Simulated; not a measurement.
# NiFeO2, a composed functional: a self-consistent calculation at fixed positions

Program: an electronic-structure code (development build), plane waves with its own PAW datasets. The cell is a known structure type with other elements put in, at an estimated volume. It was generated, and needn't be a real material.

## Input

Lengths are in Å, energies in eV and positions fractional. Keys for the starting density, mixing and convergence are left out.

```yaml
crystal:
  lattice:
    - [0.67097122, -2.72144272, 0.0]
    - [0.67097122, -1.27800449, -2.40269922]
    - [5.18358305, 2.72144272, 0.0]
  atoms:
    - { symbol: Ni, position: [0.0, 0.0, 0.0] }
    - { symbol: Fe, position: [0.0, 0.5, 0.5] }
    - { symbol: O, position: [0.222, 0.889, 0.333] }
    - { symbol: O, position: [0.778, 0.111, 0.667] }
kpoints:
  mp_grid: { grid: [8, 7, 3], shift: [0.0, 0.0, 0.5] }
magnetization:
  spin_polarized: false
scf:
  occupations: { method: gaussian, width: 0.0635 }
  lower_state_search: "off"
hamiltonian:
  pseudopotentials: { kind: paw }
  xc: { exchange: rpbe, correlation: lyp }
basis:
  ecutwfc: 420
```

## Result

- Free energy: -11469.1920 eV per cell, -2867.2980 eV per atom (its zero depends on the PAW datasets)
- Energy extrapolated to zero smearing: -11469.1837 eV per cell
- Valence electrons: 46
- k-points at the start of the run: 85
- Spin: not polarised

Electrons near each atom are the smooth valence density's integral over a sphere (radii in Å: Ni 1.38, Fe 1.40, O 0.95). The spheres may overlap, only waves up to 11 Å⁻¹ are summed, and the values aren't ionic charges.

| Atom | Electrons |
|---|---|
| Ni 1 | 17.81 |
| Fe 2 | 17.53 |
| O 3 | 5.83 |
| O 4 | 5.83 |

Long-wave Fourier components of the smooth valence density, as its integral over the cell times exp(-iG·r), in electrons:

| h k l | d, Å | Re | Im |
|---|---|---|---|
| 0 0 1 | 5.627 | -3.33 | 0.00 |
| 0 0 2 | 2.813 | 19.9 | 0.00 |
| 1 0 -1 | 2.403 | 7.82 | 0.00 |
| 0 1 0 | 2.403 | 7.83 | 0.00 |
| 1 1 0 | 2.403 | 7.82 | 0.00 |
| 1 0 0 | 2.333 | 22.7 | 0.00 |
| 0 1 1 | 2.333 | 22.7 | 0.00 |
| 1 1 -1 | 2.333 | 22.7 | 0.00 |
| 1 0 -2 | 2.104 | 13.7 | 0.00 |
| 1 1 1 | 2.104 | 13.7 | 0.00 |
| 0 1 -1 | 2.104 | 13.7 | 0.00 |
| 0 1 2 | 1.971 | -3.49 | 0.00 |
| 1 0 1 | 1.971 | -3.51 | 0.00 |
| 1 1 -2 | 1.971 | -3.50 | 0.00 |

This state isn't known to be the ground state.
